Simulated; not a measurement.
# SrGaHSn, r2SCAN with spin-orbit coupling: a self-consistent calculation at fixed positions

Program: an electronic-structure code (development build), plane waves with its own PAW datasets. The cell is a known structure type with other elements put in, then strained and with its atoms displaced. It was generated, and needn't be a real material.

## Input

Lengths are in Å, energies in eV and positions fractional. Keys for the starting density, mixing and convergence are left out.

```yaml
crystal:
  lattice:
    - [4.625246, -0.018012, 0.033935]
    - [-2.328222, 3.81673, -0.025]
    - [0.039436, -0.010779, 5.166347]
  atoms:
    - { symbol: Sr, position: [0.978551, 0.991563, 0.97748] }
    - { symbol: Ga, position: [0.659915, 0.3421, 0.549836] }
    - { symbol: H, position: [0.689536, 0.32634, 0.873274] }
    - { symbol: Sn, position: [0.367242, 0.683695, 0.430815] }
kpoints:
  mp_grid: { grid: [5, 5, 4], shift: [0.0, 0.5, 0.0] }
magnetization:
  noncollinear: true
  spin_orbit: true
scf:
  occupations: { method: fermi_dirac, width: 0.0421 }
hamiltonian:
  pseudopotentials: { kind: paw_fr }
  xc: r2scan
basis:
  ecutwfc: 500
```

## Result

- Free energy: -13384.9771 eV per cell, -3346.2443 eV per atom (its zero depends on the PAW datasets)
- Energy extrapolated to zero smearing: -13384.9770 eV per cell
- Valence electrons: 38
- k-points at the start of the run: 51
- Spin: spinor wavefunctions, with every site's spin moment under 0.01 μB

Electrons near each atom are the smooth valence density's integral over a sphere (radii in Å: Sr 1.40, Ga 1.40, H 0.66, Sn 1.40). The spheres may overlap, only waves up to 11 Å⁻¹ are summed, and the values aren't ionic charges.

| Atom | Electrons |
|---|---|
| Sr 1 | 7.97 |
| Ga 2 | 12.16 |
| H 3 | 0.68 |
| Sn 4 | 12.41 |

Long-wave Fourier components of the smooth valence density, as its integral over the cell times exp(-iG·r), in electrons:

| h k l | d, Å | Re | Im |
|---|---|---|---|
| 0 0 1 | 5.166 | -13.3 | 0.30 |
| 1 -1 0 | 3.967 | -2.97 | -0.32 |
| 1 0 0 | 3.939 | -6.70 | 2.87 |
| 0 1 0 | 3.808 | -4.18 | 0.06 |
| 1 -1 1 | 3.169 | 17.6 | 1.66 |
| 1 0 1 | 3.148 | 8.79 | 0.74 |
| 1 -1 -1 | 3.124 | 4.90 | 0.45 |
| 1 0 -1 | 3.116 | 20.0 | -2.03 |
| 0 1 -1 | 3.071 | 6.22 | -0.08 |
| 0 1 1 | 3.059 | 18.2 | 0.54 |
| 0 0 2 | 2.583 | 14.9 | 2.17 |
| 2 -1 0 | 2.312 | 17.2 | -0.39 |
| 1 -2 0 | 2.233 | 16.9 | 1.10 |
| 1 1 0 | 2.218 | 16.5 | -1.47 |

This state isn't known to be the ground state.
